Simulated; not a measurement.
# TiPbN3, HSE06: a self-consistent calculation at fixed positions

Program: an electronic-structure code (development build), plane waves with its own PAW datasets. The cell is a known structure type with other elements put in, at an estimated volume. It was generated, and needn't be a real material.

## Input

Lengths are in Å, energies in eV and positions fractional. Keys for the starting density, mixing and convergence are left out.

```yaml
crystal:
  lattice:
    - [3.89091516, 0.0, 0.0]
    - [0.0, 3.89091516, 0.0]
    - [0.0, 0.0, 4.14101227]
  atoms:
    - { symbol: Ti, position: [0.0, 0.0, 0.0337], spin: 1.0 }
    - { symbol: Pb, position: [0.5, 0.5, 0.5], spin: 0.0 }
    - { symbol: "N", position: [0.0, 0.0, 0.6088], spin: 0.0 }
    - { symbol: "N", position: [0.5, 0.0, 0.1123], spin: 0.0 }
    - { symbol: "N", position: [0.0, 0.5, 0.1123], spin: 0.0 }
kpoints:
  mp_grid: { grid: [5, 5, 4], shift: [0, 0, 0] }
magnetization:
  spin_polarized: true
scf:
  occupations: { method: fermi_dirac }
hamiltonian:
  pseudopotentials: { kind: paw }
  xc: hse06
basis:
  ecutwfc: 420
```

## Result

- Free energy: -15557.7771 eV per cell, -3111.5554 eV per atom (its zero depends on the PAW datasets)
- Energy extrapolated to zero smearing: -15557.7614 eV per cell
- Valence electrons: 41
- k-points at the start of the run: 18
- Spin: collinear
- Total spin moment of the cell: about -3.0 μB

Electrons near each atom are the smooth valence density's integral over a sphere (radii in Å: Ti 1.40, Pb 1.40, N 1.02). The spheres may overlap, only waves up to 11 Å⁻¹ are summed, and the values aren't ionic charges. The spin moments are the program's own, from other spheres that don't overlap.

| Atom | Electrons | Spin moment, μB |
|---|---|---|
| Ti 1 | 12.38 | 0.12 |
| Pb 2 | 11.87 | -0.07 |
| N 3 | 4.79 | -0.68 |
| N 4 | 4.76 | -0.91 |
| N 5 | 4.76 | -0.91 |

Long-wave Fourier components of the smooth valence density, as its integral over the cell times exp(-iG·r), in electrons:

| h k l | d, Å | Re | Im |
|---|---|---|---|
| 0 0 1 | 4.141 | 2.10 | -4.53 |
| 0 1 0 | 3.891 | 3.39 | 0.00 |
| 1 0 0 | 3.891 | 3.39 | 0.00 |
| 0 1 1 | 2.836 | 11.3 | 0.58 |
| 0 1 -1 | 2.836 | 11.3 | -0.58 |
| 1 0 1 | 2.836 | 11.3 | 0.58 |
| 1 0 -1 | 2.836 | 11.3 | -0.58 |
| 1 1 0 | 2.751 | 10.4 | 0.00 |
| 1 -1 0 | 2.751 | 10.4 | 0.00 |
| 1 1 1 | 2.292 | -5.71 | 3.74 |
| 1 1 -1 | 2.292 | -5.71 | -3.74 |
| 1 -1 1 | 2.292 | -5.71 | 3.74 |
| 1 -1 -1 | 2.292 | -5.71 | -3.74 |
| 0 0 2 | 2.071 | 10.2 | -8.59 |

This state isn't known to be the ground state. A hybrid can settle in a wrong state on a partly filled d or f shell, so these values are doubtful.
